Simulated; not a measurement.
# F6CaPb, a composed functional: a self-consistent calculation at fixed positions

Program: an electronic-structure code (development build), plane waves with its own PAW datasets. The cell is strained, with displaced atoms. It was generated, and needn't be a real material.

## Input

Lengths are in Å, energies in eV and positions fractional. Keys for the starting density, mixing and convergence are left out.

```yaml
crystal:
  lattice:
    - [-0.05342, 4.304442, 4.375127]
    - [4.332012, 0.030373, 4.291334]
    - [4.453173, 4.341809, -0.090787]
  atoms:
    - { symbol: F, position: [0.751044, 0.282089, 0.234931] }
    - { symbol: F, position: [0.251312, 0.746091, 0.239061] }
    - { symbol: F, position: [0.252934, 0.736667, 0.756282] }
    - { symbol: F, position: [0.73794, 0.252616, 0.747178] }
    - { symbol: F, position: [0.250271, 0.250858, 0.7559] }
    - { symbol: F, position: [0.749449, 0.743431, 0.247602] }
    - { symbol: Ca, position: [0.500393, 0.492643, 0.491964] }
    - { symbol: Pb, position: [0.003585, 0.982714, 0.019986] }
kpoints:
  mp_grid: { grid: [4, 4, 4], shift: [0.0, 0.5, 0.5] }
magnetization:
  spin_polarized: false
scf:
  occupations: { method: fermi_dirac }
  lower_state_search: "off"
hamiltonian:
  pseudopotentials: { kind: paw }
  xc:
    exchange: { pbe: { weight: 1.0, kappa: 0.98, mu: 0.2126 } }
    correlation: lyp
basis:
  ecutwfc: 420
```

## Result

- Free energy: -18562.8850 eV per cell, -2320.3606 eV per atom (its zero depends on the PAW datasets)
- Energy extrapolated to zero smearing: -18562.8850 eV per cell
- Valence electrons: 66
- k-points at the start of the run: 32
- Spin: not polarised

Electrons near each atom are the smooth valence density's integral over a sphere (radii in Å: F 0.96, Ca 1.40, Pb 1.40). The spheres may overlap, only waves up to 11 Å⁻¹ are summed, and the values aren't ionic charges.

| Atom | Electrons |
|---|---|
| F 1 | 6.66 |
| F 2 | 6.71 |
| F 3 | 6.63 |
| F 4 | 6.64 |
| F 5 | 6.65 |
| F 6 | 6.66 |
| Ca 7 | 8.80 |
| Pb 8 | 11.79 |

Long-wave Fourier components of the smooth valence density, as its integral over the cell times exp(-iG·r), in electrons:

| h k l | d, Å | Re | Im |
|---|---|---|---|
| 0 0 1 | 5.138 | 4.33 | -1.56 |
| 1 0 0 | 5.080 | 2.14 | -0.20 |
| 1 1 1 | 5.000 | 1.26 | -1.03 |
| 0 1 0 | 4.954 | 0.28 | 0.80 |
| 0 1 1 | 4.416 | 29.4 | 1.62 |
| 1 1 0 | 4.376 | 29.2 | 0.47 |
| 1 0 1 | 4.308 | 29.1 | -1.97 |
| 1 0 -1 | 3.172 | 2.21 | 0.70 |
| 1 1 2 | 3.108 | 2.06 | -1.65 |
| 0 1 -1 | 3.072 | 1.65 | 0.90 |
| 2 1 1 | 3.068 | 2.13 | -1.92 |
| 1 -1 0 | 3.060 | 2.17 | -2.29 |
| 1 2 1 | 3.049 | 2.28 | 3.10 |
| 0 1 2 | 2.696 | 3.04 | -1.66 |

This state isn't known to be the ground state.
